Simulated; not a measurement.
# Se4Na6Au2, PBE: a self-consistent calculation at fixed positions

Program: an electronic-structure code (development build), plane waves with its own PAW datasets. The cell is a known structure type with other elements put in, then strained and with its atoms displaced. It was generated, and needn't be a real material.

## Input

Lengths are in Å, energies in eV and positions fractional. Keys for the starting density, mixing and convergence are left out.

```yaml
crystal:
  lattice:
    - [3.86624, 2.437855, 5.801667]
    - [-3.987384, 2.595536, 5.822315]
    - [0.075984, -4.486903, 5.595595]
  atoms:
    - { symbol: Se, position: [0.156011, 0.15076, 0.132608] }
    - { symbol: Se, position: [0.364666, 0.334269, 0.364782] }
    - { symbol: Se, position: [0.861328, 0.883141, 0.848655] }
    - { symbol: Se, position: [0.64991, 0.653714, 0.627966] }
    - { symbol: Na, position: [0.950947, 0.538516, 0.252758] }
    - { symbol: Na, position: [0.248976, 0.971295, 0.523524] }
    - { symbol: Na, position: [0.554247, 0.244298, 0.957825] }
    - { symbol: Na, position: [0.039982, 0.476095, 0.752203] }
    - { symbol: Na, position: [0.768741, 0.02754, 0.483162] }
    - { symbol: Na, position: [0.478838, 0.724075, 0.031569] }
    - { symbol: Au, position: [0.992256, 0.998898, 0.013045] }
    - { symbol: Au, position: [0.485915, 0.504013, 0.498675] }
kpoints:
  mp_grid: { grid: [3, 3, 3], shift: [0.0, 0.5, 0.5] }
magnetization:
  spin_polarized: false
scf:
  occupations: { method: fermi_dirac }
  lower_state_search: "off"
hamiltonian:
  pseudopotentials: { kind: paw }
  xc: pbe
basis:
  ecutwfc: 420
```

## Result

- Free energy: -57103.7483 eV per cell, -4758.6457 eV per atom (its zero depends on the PAW datasets)
- Energy extrapolated to zero smearing: -57103.7483 eV per cell
- Valence electrons: 156
- k-points at the start of the run: 14
- Spin: not polarised

Electrons near each atom are the smooth valence density's integral over a sphere (radii in Å: Se 1.40, Na 1.40, Au 1.40). The spheres may overlap, only waves up to 11 Å⁻¹ are summed, and the values aren't ionic charges.

| Atom | Electrons |
|---|---|
| Se 1 | 15.05 |
| Se 2 | 15.07 |
| Se 3 | 15.18 |
| Se 4 | 15.04 |
| Na 5 | 8.25 |
| Na 6 | 8.27 |
| Na 7 | 8.27 |
| Na 8 | 8.26 |
| Na 9 | 8.29 |
| Na 10 | 8.24 |
| Au 11 | 17.92 |
| Au 12 | 17.85 |

Long-wave Fourier components of the smooth valence density, as its integral over the cell times exp(-iG·r), in electrons:

| h k l | d, Å | Re | Im |
|---|---|---|---|
| 0 1 0 | 6.531 | 2.79 | -1.47 |
| 0 0 1 | 6.338 | -1.90 | -0.03 |
| 1 0 0 | 6.327 | 0.25 | 1.23 |
| 1 1 1 | 5.731 | -0.96 | 1.58 |
| 1 1 0 | 5.597 | 10.6 | 2.95 |
| 1 0 1 | 5.322 | 10.6 | 2.15 |
| 0 1 1 | 5.232 | 10.3 | -1.29 |
| 0 1 -1 | 4.078 | 58.4 | -3.61 |
| 1 0 -1 | 3.939 | 58.9 | 0.11 |
| 1 -1 0 | 3.925 | 61.3 | 1.09 |
| 1 2 1 | 3.715 | -7.52 | 6.34 |
| 2 1 1 | 3.668 | -12.2 | 5.23 |
| 1 1 2 | 3.564 | -6.22 | -1.08 |
| 1 1 -1 | 3.467 | 6.71 | -1.95 |

This state isn't known to be the ground state.
